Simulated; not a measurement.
# SnI4H8Ru2Mg4, PBE: a self-consistent calculation at fixed positions

Program: an electronic-structure code (development build), plane waves with its own PAW datasets. The cell is a stack of two films. It was generated, and needn't be a real material.

## Input

Lengths are in Å, energies in eV and positions fractional. Keys for the starting density, mixing and convergence are left out.

```yaml
crystal:
  lattice:
    - [5.589571, -0.093105, 0.018895]
    - [-0.383705, -5.870392, 0.061227]
    - [0.037781, -0.126627, 11.675538]
  atoms:
    - { symbol: Sn, position: [0.556331, 0.664218, 0.068384] }
    - { symbol: I, position: [0.820504, 0.899923, 0.230263] }
    - { symbol: I, position: [0.797779, 0.411123, 0.52739] }
    - { symbol: I, position: [0.312521, 0.411983, 0.221427] }
    - { symbol: I, position: [0.316235, 0.909145, 0.524743] }
    - { symbol: H, position: [0.099565, 0.145828, 0.760607] }
    - { symbol: H, position: [0.654822, 0.586113, 0.948441] }
    - { symbol: H, position: [0.647698, 0.585411, 0.750814] }
    - { symbol: H, position: [0.095025, 0.134085, 0.934315] }
    - { symbol: Ru, position: [0.248794, 0.013196, 0.847946] }
    - { symbol: Ru, position: [0.503156, 0.739763, 0.664295] }
    - { symbol: H, position: [0.031412, 0.745133, 0.846855] }
    - { symbol: H, position: [0.725651, 0.978397, 0.67083] }
    - { symbol: H, position: [0.265529, 0.508766, 0.665299] }
    - { symbol: H, position: [0.503606, 0.217579, 0.849624] }
    - { symbol: Mg, position: [0.310564, 0.513836, 0.848981] }
    - { symbol: Mg, position: [0.444497, 0.208778, 0.66972] }
    - { symbol: Mg, position: [0.03655, 0.801165, 0.667089] }
    - { symbol: Mg, position: [0.734803, 0.927833, 0.847896] }
kpoints:
  mp_grid: { grid: [3, 3, 2], shift: [0.0, 0.5, 0.5] }
magnetization:
  spin_polarized: false
scf:
  occupations: { method: fermi_dirac }
  lower_state_search: "off"
hamiltonian:
  pseudopotentials: { kind: paw }
  xc: pbe
basis:
  ecutwfc: 420
```

## Result

- Free energy: -55654.3550 eV per cell, -2929.1766 eV per atom (its zero depends on the PAW datasets)
- Energy extrapolated to zero smearing: -55654.3474 eV per cell
- Valence electrons: 162
- k-points at the start of the run: 9
- Spin: not polarised

Electrons near each atom are the smooth valence density's integral over a sphere (radii in Å: Sn 1.40, I 1.40, H 0.66, Ru 1.40, Mg 1.40). The spheres may overlap, only waves up to 11 Å⁻¹ are summed, and the values aren't ionic charges.

| Atom | Electrons |
|---|---|
| Sn 1 | 12.40 |
| I 2 | 15.06 |
| I 3 | 15.11 |
| I 4 | 15.10 |
| I 5 | 15.66 |
| H 6 | 0.75 |
| H 7 | 0.74 |
| H 8 | 0.73 |
| H 9 | 0.74 |
| Ru 10 | 15.55 |
| Ru 11 | 15.85 |
| H 12 | 0.65 |
| H 13 | 0.68 |
| H 14 | 0.67 |
| H 15 | 0.66 |
| Mg 16 | 8.94 |
| Mg 17 | 9.24 |
| Mg 18 | 9.36 |
| Mg 19 | 8.99 |

Long-wave Fourier components of the smooth valence density, as its integral over the cell times exp(-iG·r), in electrons:

| h k l | d, Å | Re | Im |
|---|---|---|---|
| 0 0 1 | 11.673 | -10.4 | 31.7 |
| 0 1 0 | 5.875 | 10.4 | 28.1 |
| 0 0 2 | 5.837 | -20.8 | -23.1 |
| 1 0 0 | 5.584 | -29.0 | -13.4 |
| 0 1 1 | 5.293 | -9.41 | 19.6 |
| 0 1 -1 | 5.203 | 8.31 | -13.4 |
| 1 0 1 | 5.053 | 11.9 | -13.7 |
| 1 0 -1 | 5.022 | -19.0 | 7.86 |
| 0 1 2 | 4.186 | 4.76 | 11.3 |
| 1 -1 0 | 4.149 | 20.4 | 3.42 |
| 0 1 -2 | 4.097 | -22.9 | -14.8 |
| 1 0 2 | 4.051 | 8.03 | 23.3 |
| 1 0 -2 | 4.019 | -9.98 | -6.30 |
| 1 1 0 | 3.952 | 1.49 | -6.58 |

This state isn't known to be the ground state.
